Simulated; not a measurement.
# Ru2K4O8, PBE: a self-consistent calculation at fixed positions

Program: an electronic-structure code (development build), plane waves with its own PAW datasets. The cell is a known structure type with other elements put in, at an estimated volume. It was generated, and needn't be a real material.

## Input

Lengths are in Å, energies in eV and positions fractional. Keys for the starting density, mixing and convergence are left out.

```yaml
crystal:
  lattice:
    - [0.0, 6.028609, 0.0]
    - [6.120808, -3.014305, 0.0]
    - [3.245456, 0.0, -6.731531]
  atoms:
    - { symbol: Ru, position: [0.17558, 0.35116, 0.77329] }
    - { symbol: Ru, position: [0.82442, 0.64884, 0.22671] }
    - { symbol: K, position: [0.8453, 0.6906, 0.745] }
    - { symbol: K, position: [0.1547, 0.3094, 0.255] }
    - { symbol: K, position: [0.5094, 0.0188, 0.7648] }
    - { symbol: K, position: [0.4906, 0.9812, 0.2352] }
    - { symbol: O, position: [0.3333, 0.6666, 0.6176] }
    - { symbol: O, position: [0.6667, 0.3334, 0.3824] }
    - { symbol: O, position: [0.0878, 0.1756, 0.6382] }
    - { symbol: O, position: [0.9122, 0.8244, 0.3618] }
    - { symbol: O, position: [0.3764, 0.286, 0.9215] }
    - { symbol: O, position: [0.0904, 0.714, 0.0785] }
    - { symbol: O, position: [0.6236, 0.714, 0.0785] }
    - { symbol: O, position: [0.9096, 0.286, 0.9215] }
kpoints:
  mp_grid: { grid: [4, 3, 3], shift: [0.0, 0.5, 0.5] }
magnetization:
  spin_polarized: false
scf:
  occupations: { method: fermi_dirac }
  lower_state_search: "off"
hamiltonian:
  pseudopotentials: { kind: paw }
  xc: pbe
basis:
  ecutwfc: 420
```

## Result

- Free energy: -22446.4944 eV per cell, -1603.3210 eV per atom (its zero depends on the PAW datasets)
- Energy extrapolated to zero smearing: -22446.2631 eV per cell
- Valence electrons: 116
- k-points at the start of the run: 19
- Spin: not polarised

Electrons near each atom are the smooth valence density's integral over a sphere (radii in Å: Ru 1.40, K 1.40, O 0.95). The spheres may overlap, only waves up to 11 Å⁻¹ are summed, and the values aren't ionic charges.

| Atom | Electrons |
|---|---|
| Ru 1 | 17.02 |
| Ru 2 | 17.02 |
| K 3 | 7.86 |
| K 4 | 7.86 |
| K 5 | 7.85 |
| K 6 | 7.85 |
| O 7 | 5.67 |
| O 8 | 5.67 |
| O 9 | 5.68 |
| O 10 | 5.68 |
| O 11 | 5.72 |
| O 12 | 5.72 |
| O 13 | 5.72 |
| O 14 | 5.72 |

Long-wave Fourier components of the smooth valence density, as its integral over the cell times exp(-iG·r), in electrons:

| h k l | d, Å | Re | Im |
|---|---|---|---|
| 0 0 1 | 6.731 | 9.38 | 0.00 |
| 0 1 1 | 5.629 | 16.4 | 0.00 |
| 0 1 0 | 5.513 | -12.2 | 0.00 |
| 1 0 0 | 5.290 | 10.9 | 0.00 |
| 1 -1 0 | 5.290 | 10.9 | 0.00 |
| 1 0 1 | 4.657 | 20.8 | 0.00 |
| 1 -1 -1 | 4.657 | 20.8 | 0.00 |
| 1 0 -1 | 3.793 | -20.2 | 0.00 |
| 1 -1 1 | 3.793 | -20.2 | 0.00 |
| 0 1 2 | 3.667 | 23.5 | 0.00 |
| 0 1 -1 | 3.572 | -21.4 | 0.00 |
| 0 0 2 | 3.366 | -31.8 | 0.00 |
| 1 1 1 | 3.361 | -12.0 | 0.00 |
| 1 -2 -1 | 3.361 | -12.0 | 0.00 |

This state isn't known to be the ground state.
